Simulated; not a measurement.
# Rh4Tb2Si4, PBE: a self-consistent calculation at fixed positions

Program: an electronic-structure code (development build), plane waves with its own PAW datasets. The cell matches entry 1537997 of the Crystallography Open Database, at 1.004 times its volume per atom.

## Input

Lengths are in Å, energies in eV and positions fractional. Keys for the starting density, mixing and convergence are left out.

```yaml
crystal:
  lattice:
    - [0.0, 0.0, 9.96452025]
    - [-4.04289128, 4.04289128, 0.0]
    - [2.02144564, 2.02144564, -4.98226013]
  atoms:
    - { symbol: Rh, position: [0.0, 0.75, 0.5], spin: 1.0 }
    - { symbol: Rh, position: [0.5, 0.25, 0.5], spin: -1.0 }
    - { symbol: Rh, position: [0.0, 0.25, 0.5], spin: 1.0 }
    - { symbol: Rh, position: [0.5, 0.75, 0.5], spin: -1.0 }
    - { symbol: Tb, position: [0.0, 0.0, 0.0], spin: 6.0 }
    - { symbol: Tb, position: [0.5, 0.5, 0.0], spin: -6.0 }
    - { symbol: Si, position: [0.377, 0.0, 0.0] }
    - { symbol: Si, position: [0.877, 0.5, 0.0] }
    - { symbol: Si, position: [0.123, 0.5, 0.0] }
    - { symbol: Si, position: [0.623, 0.0, 0.0] }
kpoints:
  mp_grid: { grid: [4, 3, 6], shift: [0.0, 0.0, 0.5] }
magnetization:
  spin_polarized: true
scf:
  occupations: { method: cold, width: 0.1933 }
hamiltonian:
  pseudopotentials: { kind: paw }
  xc: pbe
basis:
  ecutwfc: 420
```

## Result

- Free energy: -48053.1826 eV per cell, -4805.3183 eV per atom (its zero depends on the PAW datasets)
- Energy extrapolated to zero smearing: -48053.1702 eV per cell
- Valence electrons: 122
- k-points at the start of the run: 36 (the crystal's symmetry wasn't imposed)
- Spin: collinear
- Total spin moment of the cell: about 0.0 μB

Electrons near each atom are the smooth valence density's integral over a sphere (radii in Å: Rh 1.40, Tb 1.40, Si 1.40). The spheres may overlap, only waves up to 11 Å⁻¹ are summed, and the values aren't ionic charges. The spin moments are the program's own, from other spheres that don't overlap.

| Atom | Electrons | Spin moment, μB |
|---|---|---|
| Rh 1 | 16.60 | 0.00 |
| Rh 2 | 16.60 | 0.00 |
| Rh 3 | 16.60 | 0.00 |
| Rh 4 | 16.60 | 0.00 |
| Tb 5 | 16.76 | 5.89 |
| Tb 6 | 16.76 | -5.89 |
| Si 7 | 3.93 | 0.00 |
| Si 8 | 3.93 | 0.00 |
| Si 9 | 3.93 | 0.00 |
| Si 10 | 3.93 | 0.00 |

Long-wave Fourier components of the smooth valence density, as its integral over the cell times exp(-iG·r), in electrons:

| h k l | d, Å | Re | Im |
|---|---|---|---|
| 2 0 -1 | 4.982 | -25.9 | 0.00 |
| 1 1 -1 | 3.746 | 21.7 | 0.00 |
| 1 -1 -1 | 3.746 | 21.7 | 0.00 |
| 1 1 0 | 3.746 | 21.7 | 0.00 |
| 1 -1 0 | 3.746 | 21.7 | 0.00 |
| 0 0 1 | 2.859 | -15.3 | 0.00 |
| 0 2 0 | 2.859 | -15.3 | 0.00 |
| 3 1 -2 | 2.566 | 21.8 | 0.00 |
| 3 -1 -2 | 2.566 | 21.8 | 0.00 |
| 3 1 -1 | 2.566 | 21.8 | 0.00 |
| 3 -1 -1 | 2.566 | 21.8 | 0.00 |
| 4 0 -2 | 2.491 | 52.8 | 0.00 |
| 2 0 -2 | 2.480 | 54.9 | 0.00 |
| 2 2 -1 | 2.480 | 54.9 | 0.00 |

This state isn't known to be the ground state. An open f shell has many self-consistent states, and a run often ends in a higher one.
